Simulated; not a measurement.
# NDy, r2SCAN: a self-consistent calculation at fixed positions

Program: an electronic-structure code (development build), plane waves with its own PAW datasets. The cell is a known structure type with other elements put in, then strained and with its atoms displaced. It was generated, and needn't be a real material.

## Input

Lengths are in Å, energies in eV and positions fractional. Keys for the starting density, mixing and convergence are left out.

```yaml
crystal:
  lattice:
    - [-0.008963, 2.509385, 2.530312]
    - [2.527482, 0.007567, 2.513782]
    - [2.53699, 2.502362, -0.00194]
  atoms:
    - { symbol: "N", position: [0.448351, 0.52024, 0.493274] }
    - { symbol: Dy, position: [0.990945, 0.007798, 0.966241] }
kpoints:
  mp_grid: { grid: [6, 6, 6], shift: [0.0, 0.0, 0.0] }
magnetization:
  spin_polarized: false
scf:
  occupations: { method: fermi_dirac }
  lower_state_search: standard
hamiltonian:
  pseudopotentials: { kind: paw }
  xc: r2scan
basis:
  ecutwfc: 500
```

## Result

- Free energy: -11001.5294 eV per cell, -5500.7647 eV per atom (its zero depends on the PAW datasets)
- Energy extrapolated to zero smearing: -11001.4087 eV per cell
- Valence electrons: 25
- k-points at the start of the run: 112
- Spin: not polarised

Electrons near each atom are the smooth valence density's integral over a sphere (radii in Å: N 1.02, Dy 1.40). The spheres may overlap, only waves up to 11 Å⁻¹ are summed, and the values aren't ionic charges.

| Atom | Electrons |
|---|---|
| N 1 | 4.77 |
| Dy 2 | 17.83 |

Long-wave Fourier components of the smooth valence density, as its integral over the cell times exp(-iG·r), in electrons:

| h k l | d, Å | Re | Im |
|---|---|---|---|
| 1 0 0 | 2.923 | 9.08 | -0.40 |
| 0 0 1 | 2.912 | 8.61 | 2.46 |
| 1 1 1 | 2.909 | 8.68 | 1.87 |
| 0 1 0 | 2.897 | 8.87 | -0.16 |
| 0 1 1 | 2.537 | 13.9 | 1.52 |
| 1 1 0 | 2.523 | 13.9 | 0.69 |
| 1 0 1 | 2.502 | 13.2 | 3.96 |
| 1 0 -1 | 1.795 | 8.82 | -0.69 |
| 1 2 1 | 1.782 | 8.74 | 1.42 |
| 2 1 1 | 1.782 | 8.34 | 2.83 |
| 1 1 2 | 1.782 | 8.12 | 3.49 |
| 1 -1 0 | 1.781 | 8.66 | 1.45 |
| 0 1 -1 | 1.771 | 8.50 | -2.13 |
| 1 -1 -1 | 1.531 | 4.75 | -1.01 |

This state isn't known to be the ground state.
